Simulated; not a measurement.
# Al2La2Ru2, a composed functional: a self-consistent calculation at fixed positions

Program: an electronic-structure code (development build), plane waves with its own PAW datasets. The cell is a known structure type with other elements put in, at an estimated volume. It was generated, and needn't be a real material.

## Input

Lengths are in Å, energies in eV and positions fractional. Keys for the starting density, mixing and convergence are left out.

```yaml
crystal:
  lattice:
    - [4.19779718, 0.0, 0.0]
    - [0.0, 4.19779718, 0.0]
    - [0.0, 0.0, 7.05580895]
  atoms:
    - { symbol: Al, position: [0.25, 0.25, 0.175] }
    - { symbol: Al, position: [0.75, 0.75, 0.825] }
    - { symbol: La, position: [0.25, 0.25, 0.679] }
    - { symbol: La, position: [0.75, 0.75, 0.321] }
    - { symbol: Ru, position: [0.75, 0.25, 0.0] }
    - { symbol: Ru, position: [0.25, 0.75, 0.0] }
kpoints:
  mp_grid: { grid: [4, 4, 3], shift: [0.0, 0.0, 0.0] }
magnetization:
  spin_polarized: false
scf:
  occupations: { method: tetrahedron }
  lower_state_search: "off"
hamiltonian:
  pseudopotentials: { kind: paw }
  xc:
    exchange: { pbe: { weight: 1.0, kappa: 0.829, mu: 0.1472 } }
    correlation: lyp
basis:
  ecutwfc: 420
```

## Result

- Free energy: -25044.3020 eV per cell, -4174.0503 eV per atom (its zero depends on the PAW datasets)
- Valence electrons: 60
- k-points at the start of the run: 12
- Spin: not polarised

Electrons near each atom are the smooth valence density's integral over a sphere (radii in Å: Al 1.40, La 1.40, Ru 1.40). The spheres may overlap, only waves up to 11 Å⁻¹ are summed, and the values aren't ionic charges.

| Atom | Electrons |
|---|---|
| Al 1 | 2.75 |
| Al 2 | 2.75 |
| La 3 | 8.32 |
| La 4 | 8.32 |
| Ru 5 | 15.46 |
| Ru 6 | 15.46 |

Long-wave Fourier components of the smooth valence density, as its integral over the cell times exp(-iG·r), in electrons:

| h k l | d, Å | Re | Im |
|---|---|---|---|
| 0 0 1 | 7.056 | 23.6 | 0.00 |
| 0 1 1 | 3.608 | 7.73 | 0.00 |
| 0 1 -1 | 3.608 | -7.73 | 0.00 |
| 1 0 1 | 3.608 | 7.73 | 0.00 |
| 1 0 -1 | 3.608 | -7.73 | 0.00 |
| 0 0 2 | 3.528 | 14.4 | 0.00 |
| 1 1 0 | 2.968 | 10.2 | 0.00 |
| 1 -1 0 | 2.968 | -10.2 | 0.00 |
| 1 1 1 | 2.736 | 20.3 | 0.00 |
| 1 1 -1 | 2.736 | 20.3 | 0.00 |
| 1 -1 1 | 2.736 | -20.3 | 0.00 |
| 1 -1 -1 | 2.736 | -20.3 | 0.00 |
| 0 1 2 | 2.701 | -5.58 | 0.00 |
| 0 1 -2 | 2.701 | 5.58 | 0.00 |

This state isn't known to be the ground state.
